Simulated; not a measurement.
# Sr2Ni2O4, PBE0: a self-consistent calculation at fixed positions

Program: an electronic-structure code (development build), plane waves with its own PAW datasets. The cell is strained, with displaced atoms. It was generated, and needn't be a real material.

## Input

Lengths are in Å, energies in eV and positions fractional. Keys for the starting density, mixing and convergence are left out.

```yaml
crystal:
  lattice:
    - [3.705667, -0.020736, -0.008603]
    - [1.900207, -8.542203, -0.065215]
    - [0.009405, -0.02915, -4.014388]
  atoms:
    - { symbol: Sr, position: [0.414023, 0.321204, 0.726811] }
    - { symbol: Sr, position: [0.701928, 0.647785, 0.238629] }
    - { symbol: Ni, position: [0.058389, 0.885828, 0.770879] }
    - { symbol: Ni, position: [0.96805, 0.106059, 0.274919] }
    - { symbol: O, position: [0.96038, 0.109574, 0.763277] }
    - { symbol: O, position: [0.014808, 0.913375, 0.276844] }
    - { symbol: O, position: [0.193182, 0.663118, 0.747299] }
    - { symbol: O, position: [0.816202, 0.362965, 0.261072] }
kpoints:
  mp_grid: { grid: [3, 1, 3], shift: [0, 0, 0] }
magnetization:
  spin_polarized: false
scf:
  occupations: { method: fermi_dirac }
hamiltonian:
  pseudopotentials: { kind: paw }
  xc: pbe0
basis:
  ecutwfc: 420
```

## Result

The hybrid ran on the mesh above. Its free energy and density were then corrected to a 5×2×5 mesh, by adding the change that a PBE run showed between the two meshes.

- Free energy: -21042.3507 eV per cell, -2630.2938 eV per atom (its zero depends on the PAW datasets)
- Valence electrons: 80
- k-points at the start of the run: 5
- Spin: not polarised

Electrons near each atom are the smooth valence density's integral over a sphere (radii in Å: Sr 1.40, Ni 1.38, O 0.95). The spheres may overlap, only waves up to 11 Å⁻¹ are summed, and the values aren't ionic charges.

| Atom | Electrons |
|---|---|
| Sr 1 | 8.05 |
| Sr 2 | 8.00 |
| Ni 3 | 17.92 |
| Ni 4 | 18.35 |
| O 5 | 5.72 |
| O 6 | 5.80 |
| O 7 | 5.64 |
| O 8 | 5.62 |

Long-wave Fourier components of the smooth valence density, as its integral over the cell times exp(-iG·r), in electrons:

| h k l | d, Å | Re | Im |
|---|---|---|---|
| 0 1 0 | 8.531 | 20.1 | -0.35 |
| 0 2 0 | 4.265 | -0.01 | -0.80 |
| 0 0 1 | 4.014 | -1.74 | 0.11 |
| 0 1 1 | 3.652 | -11.7 | 4.11 |
| 1 1 0 | 3.629 | 37.1 | -1.06 |
| 1 0 0 | 3.613 | 34.8 | 0.88 |
| 0 1 -1 | 3.612 | 11.0 | 2.36 |
| 1 2 0 | 3.120 | 17.1 | -0.53 |
| 1 -1 0 | 3.089 | 21.0 | -5.40 |
| 0 2 1 | 2.944 | -17.2 | -3.83 |
| 0 2 -1 | 2.902 | 16.8 | 7.11 |
| 0 3 0 | 2.844 | 1.49 | 0.00 |
| 1 1 1 | 2.702 | -21.8 | 3.92 |
| 1 0 1 | 2.687 | 18.9 | -3.51 |

This state isn't known to be the ground state.
